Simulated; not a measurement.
# Y2O4H2, PBE: a self-consistent calculation at fixed positions

Program: an electronic-structure code (development build), plane waves with its own PAW datasets. The cell is a known structure type with other elements put in, at an estimated volume. It was generated, and needn't be a real material.

## Input

Lengths are in Å, energies in eV and positions fractional. Keys for the starting density, mixing and convergence are left out.

```yaml
crystal:
  lattice:
    - [5.450574, 0.0, 0.0]
    - [0.0, 4.818299, 0.0]
    - [0.0, 0.0, 3.357563]
  atoms:
    - { symbol: "Y", position: [0.0, 0.2617, 0.0] }
    - { symbol: "Y", position: [0.5, 0.7383, 0.5] }
    - { symbol: O, position: [0.3788, 0.4814, 0.0] }
    - { symbol: O, position: [0.8788, 0.5186, 0.5] }
    - { symbol: O, position: [0.6708, 0.0142, 0.0] }
    - { symbol: O, position: [0.1708, 0.9858, 0.5] }
    - { symbol: H, position: [0.5275, 0.211, 0.0] }
    - { symbol: H, position: [0.0275, 0.789, 0.5] }
kpoints:
  mp_grid: { grid: [4, 4, 5], shift: [0.5, 0.5, 0.0] }
magnetization:
  spin_polarized: false
scf:
  occupations: { method: fermi_dirac }
  lower_state_search: "off"
hamiltonian:
  pseudopotentials: { kind: paw }
  xc: pbe
basis:
  ecutwfc: 420
```

## Result

- Free energy: -10008.8386 eV per cell, -1251.1048 eV per atom (its zero depends on the PAW datasets)
- Energy extrapolated to zero smearing: -10008.8386 eV per cell
- Valence electrons: 48
- k-points at the start of the run: 12
- Spin: not polarised

Electrons near each atom are the smooth valence density's integral over a sphere (radii in Å: Y 1.40, O 0.95, H 0.66). The spheres may overlap, only waves up to 11 Å⁻¹ are summed, and the values aren't ionic charges.

| Atom | Electrons |
|---|---|
| Y 1 | 9.15 |
| Y 2 | 9.15 |
| O 3 | 5.74 |
| O 4 | 5.74 |
| O 5 | 5.78 |
| O 6 | 5.78 |
| H 7 | 0.65 |
| H 8 | 0.65 |

Long-wave Fourier components of the smooth valence density, as its integral over the cell times exp(-iG·r), in electrons:

| h k l | d, Å | Re | Im |
|---|---|---|---|
| 0 1 0 | 4.818 | -0.86 | 0.00 |
| 1 1 0 | 3.610 | 0.18 | -10.3 |
| 1 -1 0 | 3.610 | -0.18 | 10.3 |
| 1 0 1 | 2.859 | -1.57 | 1.80 |
| 1 0 -1 | 2.859 | -1.57 | 1.80 |
| 0 1 1 | 2.755 | 0.00 | -12.2 |
| 0 1 -1 | 2.755 | 0.00 | -12.2 |
| 2 0 0 | 2.725 | 6.10 | 1.06 |
| 1 1 1 | 2.459 | 1.12 | 12.2 |
| 1 1 -1 | 2.459 | 1.12 | 12.2 |
| 1 -1 1 | 2.459 | 1.12 | 12.2 |
| 1 -1 -1 | 2.459 | 1.12 | 12.2 |
| 0 2 0 | 2.409 | 6.33 | 0.00 |
| 2 1 0 | 2.372 | -4.85 | -13.8 |

This state isn't known to be the ground state.
